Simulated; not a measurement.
# AlMn3N, a composed functional: a self-consistent calculation at fixed positions

Program: an electronic-structure code (development build), plane waves with its own PAW datasets. The cell is a known structure type with other elements put in, at an estimated volume. It was generated, and needn't be a real material.

## Input

Lengths are in Å, energies in eV and positions fractional. Keys for the starting density, mixing and convergence are left out.

```yaml
crystal:
  lattice:
    - [3.968884, 0.0, 0.0]
    - [0.0, 3.968884, 0.0]
    - [0.0, 0.0, 3.968884]
  atoms:
    - { symbol: Al, position: [0.0, 0.0, 0.0] }
    - { symbol: Mn, position: [0.0, 0.5, 0.5] }
    - { symbol: Mn, position: [0.5, 0.0, 0.5] }
    - { symbol: Mn, position: [0.5, 0.5, 0.0] }
    - { symbol: "N", position: [0.5, 0.5, 0.5] }
kpoints:
  mp_grid: { grid: [3, 3, 3], shift: [0, 0, 0] }
magnetization:
  spin_polarized: false
scf:
  occupations: { method: fermi_dirac }
hamiltonian:
  pseudopotentials: { kind: paw }
  xc:
    exchange: pbe
    correlation: pbe
    exx: { coeff: 0.375, omega: 0.247 }
basis:
  ecutwfc: 420
```

## Result

The hybrid ran on the mesh above. Its free energy and density were then corrected to a 5×5×5 mesh, by adding the change that a PBE run showed between the two meshes.

- Free energy: -12606.8295 eV per cell, -2521.3659 eV per atom (its zero depends on the PAW datasets)
- Valence electrons: 53
- k-points at the start of the run: 4
- Spin: not polarised

Electrons near each atom are the smooth valence density's integral over a sphere (radii in Å: Al 1.40, Mn 1.40, N 1.02). The spheres may overlap, only waves up to 11 Å⁻¹ are summed, and the values aren't ionic charges.

| Atom | Electrons |
|---|---|
| Al 1 | 2.02 |
| Mn 2 | 14.82 |
| Mn 3 | 14.82 |
| Mn 4 | 14.82 |
| N 5 | 5.09 |

Long-wave Fourier components of the smooth valence density, as its integral over the cell times exp(-iG·r), in electrons:

| h k l | d, Å | Re | Im |
|---|---|---|---|
| 0 0 1 | 3.969 | -14.8 | 0.00 |
| 0 1 0 | 3.969 | -14.8 | 0.00 |
| 1 0 0 | 3.969 | -14.8 | 0.00 |
| 0 1 1 | 2.806 | -6.53 | 0.00 |
| 0 1 -1 | 2.806 | -6.53 | 0.00 |
| 1 0 1 | 2.806 | -6.53 | 0.00 |
| 1 0 -1 | 2.806 | -6.53 | 0.00 |
| 1 1 0 | 2.806 | -6.53 | 0.00 |
| 1 -1 0 | 2.806 | -6.53 | 0.00 |
| 1 1 1 | 2.291 | 22.9 | 0.00 |
| 1 1 -1 | 2.291 | 22.9 | 0.00 |
| 1 -1 1 | 2.291 | 22.9 | 0.00 |
| 1 -1 -1 | 2.291 | 22.9 | 0.00 |
| 0 0 2 | 1.984 | 24.0 | 0.00 |

This state isn't known to be the ground state.
